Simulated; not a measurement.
# Cl7Br, a composed functional: a self-consistent calculation at fixed positions

Program: an electronic-structure code (development build), plane waves with its own PAW datasets. The cell is a crystal's, with a point defect. It was generated, and needn't be a real material.

## Input

Lengths are in Å, energies in eV and positions fractional. Keys for the starting density, mixing and convergence are left out.

```yaml
crystal:
  lattice:
    - [3.292491, 6.404178, -0.184883]
    - [3.274605, -2.125705, 0.030724]
    - [3.346037, 2.359115, -8.4586]
  atoms:
    - { symbol: Cl, position: [0.156014, 0.967979, 0.84689] }
    - { symbol: Br, position: [0.657714, 0.517717, 0.849266] }
    - { symbol: Cl, position: [0.48328, 0.118074, 0.382639] }
    - { symbol: Cl, position: [0.012683, 0.719118, 0.355278] }
    - { symbol: Cl, position: [0.373512, 0.498768, 0.113331] }
    - { symbol: Cl, position: [0.858744, 0.018535, 0.122523] }
    - { symbol: Cl, position: [0.035086, 0.374712, 0.607746] }
    - { symbol: Cl, position: [0.517898, 0.897576, 0.609133] }
kpoints:
  mp_grid: { grid: [3, 5, 2], shift: [0.0, 0.0, 0.0] }
magnetization:
  spin_polarized: false
scf:
  occupations: { method: fermi_dirac }
  lower_state_search: "off"
hamiltonian:
  pseudopotentials: { kind: paw }
  xc: { exchange: slater, correlation: vwn5 }
basis:
  ecutwfc: 420
```

## Result

- Free energy: -10000.7504 eV per cell, -1250.0938 eV per atom (its zero depends on the PAW datasets)
- Energy extrapolated to zero smearing: -10000.7108 eV per cell
- Valence electrons: 56
- k-points at the start of the run: 16
- Spin: not polarised

Electrons near each atom are the smooth valence density's integral over a sphere (radii in Å: Cl 1.28, Br 1.40). The spheres may overlap, only waves up to 11 Å⁻¹ are summed, and the values aren't ionic charges.

| Atom | Electrons |
|---|---|
| Cl 1 | 5.85 |
| Br 2 | 5.75 |
| Cl 3 | 5.91 |
| Cl 4 | 5.85 |
| Cl 5 | 5.92 |
| Cl 6 | 5.84 |
| Cl 7 | 5.87 |
| Cl 8 | 5.91 |

Long-wave Fourier components of the smooth valence density, as its integral over the cell times exp(-iG·r), in electrons:

| h k l | d, Å | Re | Im |
|---|---|---|---|
| 0 0 1 | 8.373 | -1.82 | 0.32 |
| 1 0 1 | 6.706 | 0.62 | 0.80 |
| 1 0 0 | 6.463 | -0.19 | -1.59 |
| 1 0 2 | 4.515 | -1.20 | 0.30 |
| 1 0 -1 | 4.296 | -0.06 | 1.20 |
| 0 0 2 | 4.186 | -0.86 | -0.92 |
| 0 1 0 | 3.792 | 3.15 | 1.62 |
| 0 1 1 | 3.775 | -1.78 | -0.63 |
| 2 0 1 | 3.579 | -0.84 | 0.95 |
| 1 -1 0 | 3.567 | -0.07 | -0.90 |
| 2 0 2 | 3.353 | 12.9 | 1.20 |
| 1 -1 1 | 3.324 | 12.2 | -0.11 |
| 1 1 1 | 3.279 | 28.2 | -1.99 |
| 1 -1 -1 | 3.241 | 11.0 | 1.57 |

This state isn't known to be the ground state.
